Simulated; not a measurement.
# Ni7IrW2, RPBE: a self-consistent calculation at fixed positions

Program: an electronic-structure code (development build), plane waves with its own PAW datasets. The cell is a crystal's, with a point defect. It was generated, and needn't be a real material.

## Input

Lengths are in Å, energies in eV and positions fractional. Keys for the starting density, mixing and convergence are left out.

```yaml
crystal:
  lattice:
    - [-2.985234, 2.971353, 5.330039]
    - [2.871286, -3.014976, 1.738875]
    - [2.785814, 2.907693, 1.703699]
  atoms:
    - { symbol: Ni, position: [0.397488, 0.166195, 0.599933] }
    - { symbol: Ni, position: [0.887434, 0.705768, 0.60571] }
    - { symbol: Ir, position: [0.198501, 0.598177, 0.808395] }
    - { symbol: Ni, position: [0.695828, 0.116448, 0.791442] }
    - { symbol: Ni, position: [0.106632, 0.317502, 0.398976] }
    - { symbol: Ni, position: [0.59127, 0.788904, 0.365024] }
    - { symbol: Ni, position: [0.294347, 0.890516, 0.210255] }
    - { symbol: Ni, position: [0.772798, 0.39789, 0.222932] }
    - { symbol: W, position: [0.030362, 0.032681, 0.987062] }
    - { symbol: W, position: [0.502474, 0.48216, 0.998026] }
kpoints:
  mp_grid: { grid: [3, 4, 5], shift: [0.0, 0.5, 0.5] }
magnetization:
  spin_polarized: false
scf:
  occupations: { method: fermi_dirac, width: 0.0183 }
  lower_state_search: "off"
hamiltonian:
  pseudopotentials: { kind: paw }
  xc: rpbe
basis:
  ecutwfc: 420
```

## Result

- Free energy: -73656.8031 eV per cell, -7365.6803 eV per atom (its zero depends on the PAW datasets)
- Energy extrapolated to zero smearing: -73656.7982 eV per cell
- Valence electrons: 171
- k-points at the start of the run: 30
- Spin: not polarised

Electrons near each atom are the smooth valence density's integral over a sphere (radii in Å: Ni 1.38, Ir 1.40, W 1.40). The spheres may overlap, only waves up to 11 Å⁻¹ are summed, and the values aren't ionic charges.

| Atom | Electrons |
|---|---|
| Ni 1 | 18.29 |
| Ni 2 | 17.97 |
| Ir 3 | 16.49 |
| Ni 4 | 17.98 |
| Ni 5 | 18.21 |
| Ni 6 | 18.07 |
| Ni 7 | 18.23 |
| Ni 8 | 18.01 |
| W 9 | 12.75 |
| W 10 | 12.70 |

Long-wave Fourier components of the smooth valence density, as its integral over the cell times exp(-iG·r), in electrons:

| h k l | d, Å | Re | Im |
|---|---|---|---|
| 1 0 0 | 6.098 | -4.88 | -0.33 |
| 0 1 0 | 4.243 | 1.37 | -3.10 |
| 1 -1 0 | 4.172 | -10.9 | -5.70 |
| 1 0 1 | 4.134 | -3.31 | 2.35 |
| 0 0 1 | 4.050 | -12.9 | -4.67 |
| 0 1 1 | 3.307 | 5.22 | 4.32 |
| 1 1 0 | 3.051 | -11.9 | -7.22 |
| 2 0 0 | 3.049 | -14.5 | -5.80 |
| 2 0 1 | 3.017 | -15.9 | -2.68 |
| 2 -1 0 | 2.973 | 7.70 | 1.70 |
| 1 1 1 | 2.962 | -9.03 | -2.68 |
| 1 -1 1 | 2.960 | -2.99 | 2.11 |
| 1 0 -1 | 2.921 | 1.95 | -3.62 |
| 1 -1 -1 | 2.855 | -11.9 | -0.40 |

This state isn't known to be the ground state.
